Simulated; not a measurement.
# O6CeSr2Re, PBE: a self-consistent calculation at fixed positions

Program: an electronic-structure code (development build), plane waves with its own PAW datasets. The cell is a known structure type with other elements put in, at an estimated volume. It was generated, and needn't be a real material.

## Input

Lengths are in Å, energies in eV and positions fractional. Keys for the starting density, mixing and convergence are left out.

```yaml
crystal:
  lattice:
    - [0.0, 4.09845711, 4.09845711]
    - [4.09845711, 0.0, 4.09845711]
    - [4.09845711, 4.09845711, 0.0]
  atoms:
    - { symbol: O, position: [0.75, 0.25, 0.25] }
    - { symbol: O, position: [0.25, 0.75, 0.25] }
    - { symbol: O, position: [0.25, 0.75, 0.75] }
    - { symbol: O, position: [0.75, 0.25, 0.75] }
    - { symbol: O, position: [0.25, 0.25, 0.75] }
    - { symbol: O, position: [0.75, 0.75, 0.25] }
    - { symbol: Ce, position: [0.5, 0.5, 0.5], spin: 1.0 }
    - { symbol: Sr, position: [0.25, 0.25, 0.25] }
    - { symbol: Sr, position: [0.75, 0.75, 0.75] }
    - { symbol: Re, position: [0.0, 0.0, 0.0], spin: -2.0 }
kpoints:
  mp_grid: { grid: [4, 4, 4], shift: [0.0, 0.0, 0.0] }
magnetization:
  spin_polarized: true
scf:
  occupations: { method: fermi_dirac }
hamiltonian:
  pseudopotentials: { kind: paw }
  xc: pbe
basis:
  ecutwfc: 420
```

## Result

- Free energy: -27945.3763 eV per cell, -2794.5376 eV per atom (its zero depends on the PAW datasets)
- Energy extrapolated to zero smearing: -27945.3571 eV per cell
- Valence electrons: 83
- k-points at the start of the run: 8
- Spin: collinear
- Total spin moment of the cell: about -2.8 μB

Electrons near each atom are the smooth valence density's integral over a sphere (radii in Å: O 0.95, Ce 1.40, Sr 1.40, Re 1.40). The spheres may overlap, only waves up to 11 Å⁻¹ are summed, and the values aren't ionic charges. The spin moments are the program's own, from other spheres that don't overlap.

| Atom | Electrons | Spin moment, μB |
|---|---|---|
| O 1 | 5.76 | -0.06 |
| O 2 | 5.76 | -0.06 |
| O 3 | 5.76 | -0.06 |
| O 4 | 5.76 | -0.06 |
| O 5 | 5.76 | -0.06 |
| O 6 | 5.76 | -0.06 |
| Ce 7 | 10.47 | -0.10 |
| Sr 8 | 7.98 | -0.01 |
| Sr 9 | 7.98 | -0.01 |
| Re 10 | 13.94 | -1.32 |

Long-wave Fourier components of the smooth valence density, as its integral over the cell times exp(-iG·r), in electrons:

| h k l | d, Å | Re | Im |
|---|---|---|---|
| 0 0 1 | 4.732 | 3.39 | 0.00 |
| 0 1 0 | 4.732 | 3.39 | 0.00 |
| 1 0 0 | 4.732 | 3.39 | 0.00 |
| 1 1 1 | 4.732 | 3.39 | 0.00 |
| 0 1 1 | 4.098 | 15.5 | 0.00 |
| 1 0 1 | 4.098 | 15.5 | 0.00 |
| 1 1 0 | 4.098 | 15.5 | 0.00 |
| 1 2 1 | 2.898 | 12.2 | 0.00 |
| 2 1 1 | 2.898 | 12.2 | 0.00 |
| 0 1 -1 | 2.898 | 12.2 | 0.00 |
| 1 0 -1 | 2.898 | 12.2 | 0.00 |
| 1 1 2 | 2.898 | 12.2 | 0.00 |
| 1 -1 0 | 2.898 | 12.2 | 0.00 |
| 0 1 2 | 2.471 | 3.37 | 0.00 |

This state isn't known to be the ground state. An open f shell has many self-consistent states, and a run often ends in a higher one.
